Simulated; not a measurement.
# HoO6TlSr2, r2SCAN +U: a self-consistent calculation at fixed positions

Program: an electronic-structure code (development build), plane waves with its own PAW datasets. The cell is a known structure type with other elements put in, at an estimated volume. It was generated, and needn't be a real material.

## Input

Lengths are in Å, energies in eV and positions fractional. Keys for the starting density, mixing and convergence are left out.

```yaml
crystal:
  lattice:
    - [0.0, 4.210705, 4.210705]
    - [4.210705, 0.0, 4.210705]
    - [4.210705, 4.210705, 0.0]
  atoms:
    - { symbol: Ho, position: [0.5, 0.5, 0.5], spin: 4.0 }
    - { symbol: O, position: [0.75, 0.25, 0.25] }
    - { symbol: O, position: [0.25, 0.75, 0.25] }
    - { symbol: O, position: [0.25, 0.75, 0.75] }
    - { symbol: O, position: [0.75, 0.25, 0.75] }
    - { symbol: O, position: [0.25, 0.25, 0.75] }
    - { symbol: O, position: [0.75, 0.75, 0.25] }
    - { symbol: Tl, position: [0.0, 0.0, 0.0] }
    - { symbol: Sr, position: [0.25, 0.25, 0.25] }
    - { symbol: Sr, position: [0.75, 0.75, 0.75] }
kpoints:
  mp_grid: { grid: [4, 4, 4], shift: [0.0, 0.0, 0.0] }
magnetization:
  spin_polarized: true
scf:
  occupations: { method: fermi_dirac, width: 0.022 }
hamiltonian:
  pseudopotentials: { kind: paw }
  xc: r2scan
  hubbard:
    projectors: all-electron-ortho-atomic
    sites: [{ species: Ho, l: f, u_eff: 3.86 }]
    double_counting: amf
basis:
  ecutwfc: 500
```

## Result

- Free energy: -33321.1311 eV per cell, -3332.1131 eV per atom (its zero depends on the PAW datasets)
- Energy extrapolated to zero smearing: -33321.1296 eV per cell
- Valence electrons: 90
- k-points at the start of the run: 36 (the crystal's symmetry wasn't imposed)
- Spin: collinear
- Total spin moment of the cell: about 3.0 μB

Electrons near each atom are the smooth valence density's integral over a sphere (radii in Å: Ho 1.40, O 0.95, Tl 1.40, Sr 1.40). The spheres may overlap, only waves up to 11 Å⁻¹ are summed, and the values aren't ionic charges. The spin moments are the program's own, from other spheres that don't overlap.

| Atom | Electrons | Spin moment, μB |
|---|---|---|
| Ho 1 | 19.45 | 3.82 |
| O 2 | 5.67 | -0.12 |
| O 3 | 5.67 | -0.12 |
| O 4 | 5.67 | -0.12 |
| O 5 | 5.67 | -0.12 |
| O 6 | 5.68 | -0.17 |
| O 7 | 5.68 | -0.17 |
| Tl 8 | 11.73 | -0.09 |
| Sr 9 | 7.91 | 0.00 |
| Sr 10 | 7.91 | 0.00 |

Eigenvalues of the Hubbard occupation matrices (spin up; spin down):

- Ho 1 4f: 0.95 0.96 0.98 1.00 1.00 1.00 1.00; 0.01 0.01 0.02 0.03 0.97 0.99 1.00

Long-wave Fourier components of the smooth valence density, as its integral over the cell times exp(-iG·r), in electrons:

| h k l | d, Å | Re | Im |
|---|---|---|---|
| 0 0 1 | 4.862 | -7.35 | 0.00 |
| 0 1 0 | 4.862 | -7.35 | 0.00 |
| 1 0 0 | 4.862 | -7.35 | 0.00 |
| 1 1 1 | 4.862 | -7.35 | 0.00 |
| 0 1 1 | 4.211 | 23.1 | 0.00 |
| 1 0 1 | 4.211 | 23.1 | 0.00 |
| 1 1 0 | 4.211 | 23.1 | 0.00 |
| 0 1 -1 | 2.977 | 20.1 | 0.00 |
| 1 0 -1 | 2.977 | 20.1 | 0.00 |
| 1 1 2 | 2.977 | 20.2 | 0.00 |
| 1 2 1 | 2.977 | 20.1 | 0.00 |
| 1 -1 0 | 2.977 | 20.2 | 0.00 |
| 2 1 1 | 2.977 | 20.1 | 0.00 |
| 0 1 2 | 2.539 | -6.12 | 0.00 |

This state isn't known to be the ground state. An open f shell has many self-consistent states, and a run often ends in a higher one.
